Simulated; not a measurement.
# HO2, PBEsol: a self-consistent calculation at fixed positions

Program: an electronic-structure code (development build), plane waves with its own PAW datasets. The cell is a known structure type with other elements put in, at an estimated volume. It was generated, and needn't be a real material.

## Input

Lengths are in Å, energies in eV and positions fractional. Keys for the starting density, mixing and convergence are left out.

```yaml
crystal:
  lattice:
    - [0.0, 2.149392, 2.149392]
    - [2.149392, 0.0, 2.149392]
    - [2.149392, 2.149392, 0.0]
  atoms:
    - { symbol: H, position: [0.0, 0.0, 0.0] }
    - { symbol: O, position: [0.25, 0.25, 0.25] }
    - { symbol: O, position: [0.75, 0.75, 0.75] }
kpoints:
  mp_grid: { grid: [7, 7, 7], shift: [0.0, 0.0, 0.0] }
magnetization:
  spin_polarized: false
scf:
  occupations: { method: fermi_dirac }
  lower_state_search: "off"
hamiltonian:
  pseudopotentials: { kind: paw }
  xc: pbesol
basis:
  ecutwfc: 420
```

## Result

- Free energy: -1128.1332 eV per cell, -376.0444 eV per atom (its zero depends on the PAW datasets)
- Energy extrapolated to zero smearing: -1128.1041 eV per cell
- Valence electrons: 13
- k-points at the start of the run: 20
- Spin: not polarised

Electrons near each atom are the smooth valence density's integral over a sphere (radii in Å: H 0.66, O 0.95). The spheres may overlap, only waves up to 11 Å⁻¹ are summed, and the values aren't ionic charges.

| Atom | Electrons |
|---|---|
| H 1 | 0.35 |
| O 2 | 5.22 |
| O 3 | 5.22 |

Long-wave Fourier components of the smooth valence density, as its integral over the cell times exp(-iG·r), in electrons:

| h k l | d, Å | Re | Im |
|---|---|---|---|
| 0 0 1 | 2.482 | 0.33 | 0.00 |
| 0 1 0 | 2.482 | 0.33 | 0.00 |
| 1 0 0 | 2.482 | 0.33 | 0.00 |
| 1 1 1 | 2.482 | 0.33 | 0.00 |
| 0 1 1 | 2.149 | -6.01 | 0.00 |
| 1 0 1 | 2.149 | -6.01 | 0.00 |
| 1 1 0 | 2.149 | -6.01 | 0.00 |
| 0 1 -1 | 1.520 | 3.67 | 0.00 |
| 1 0 -1 | 1.520 | 3.67 | 0.00 |
| 1 1 2 | 1.520 | 3.67 | 0.00 |
| 1 -1 0 | 1.520 | 3.67 | 0.00 |
| 1 2 1 | 1.520 | 3.67 | 0.00 |
| 2 1 1 | 1.520 | 3.67 | 0.00 |
| 0 1 2 | 1.296 | 0.05 | 0.00 |

This state isn't known to be the ground state.
